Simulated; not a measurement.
# Au2PtSi2, a composed functional: a self-consistent calculation at fixed positions

Program: an electronic-structure code (development build), plane waves with its own PAW datasets. The cell is a known structure type with other elements put in, then strained and with its atoms displaced. It was generated, and needn't be a real material.

## Input

Lengths are in Å, energies in eV and positions fractional. Keys for the starting density, mixing and convergence are left out.

```yaml
crystal:
  lattice:
    - [-0.003366, 4.103043, -0.006613]
    - [4.100793, -0.003366, -0.03268]
    - [2.086673, 2.057519, -4.735085]
  atoms:
    - { symbol: Au, position: [0.749208, 0.267956, 0.481222] }
    - { symbol: Au, position: [0.286352, 0.745715, 0.484712] }
    - { symbol: Pt, position: [0.97897, 0.018081, 0.991607] }
    - { symbol: Si, position: [0.396459, 0.388619, 0.191603] }
    - { symbol: Si, position: [0.600576, 0.589139, 0.804228] }
kpoints:
  mp_grid: { grid: [5, 5, 4], shift: [0.0, 0.0, 0.5] }
magnetization:
  spin_polarized: false
scf:
  occupations: { method: gaussian, width: 0.0585 }
  lower_state_search: "off"
hamiltonian:
  pseudopotentials: { kind: paw }
  xc: { exchange: { pbe: 0.35, rpbe: 0.65 }, correlation: pbe }
basis:
  ecutwfc: 420
```

## Result

- Free energy: -40121.2558 eV per cell, -8024.2512 eV per atom (its zero depends on the PAW datasets)
- Energy extrapolated to zero smearing: -40121.2544 eV per cell
- Valence electrons: 64
- k-points at the start of the run: 50
- Spin: not polarised

Electrons near each atom are the smooth valence density's integral over a sphere (radii in Å: Au 1.40, Pt 1.40, Si 1.40). The spheres may overlap, only waves up to 11 Å⁻¹ are summed, and the values aren't ionic charges.

| Atom | Electrons |
|---|---|
| Au 1 | 18.09 |
| Au 2 | 18.10 |
| Pt 3 | 16.77 |
| Si 4 | 4.21 |
| Si 5 | 4.05 |

Long-wave Fourier components of the smooth valence density, as its integral over the cell times exp(-iG·r), in electrons:

| h k l | d, Å | Re | Im |
|---|---|---|---|
| 0 0 1 | 4.715 | -14.3 | -2.51 |
| 0 1 1 | 3.783 | 11.6 | -0.94 |
| 1 0 1 | 3.767 | 13.2 | 2.30 |
| 1 0 0 | 3.758 | 6.77 | 2.04 |
| 0 1 0 | 3.738 | 8.05 | -1.59 |
| 1 -1 0 | 2.903 | -10.0 | 4.00 |
| 1 1 1 | 2.898 | -10.1 | 2.03 |
| 0 1 2 | 2.514 | 8.14 | -0.23 |
| 1 0 2 | 2.499 | 6.06 | 1.86 |
| 1 0 -1 | 2.491 | 11.0 | 0.27 |
| 1 1 2 | 2.484 | 28.4 | 2.26 |
| 1 -1 -1 | 2.482 | 27.7 | -1.61 |
| 0 1 -1 | 2.476 | 10.3 | -1.71 |
| 1 -1 1 | 2.462 | 27.4 | 3.28 |

This state isn't known to be the ground state.
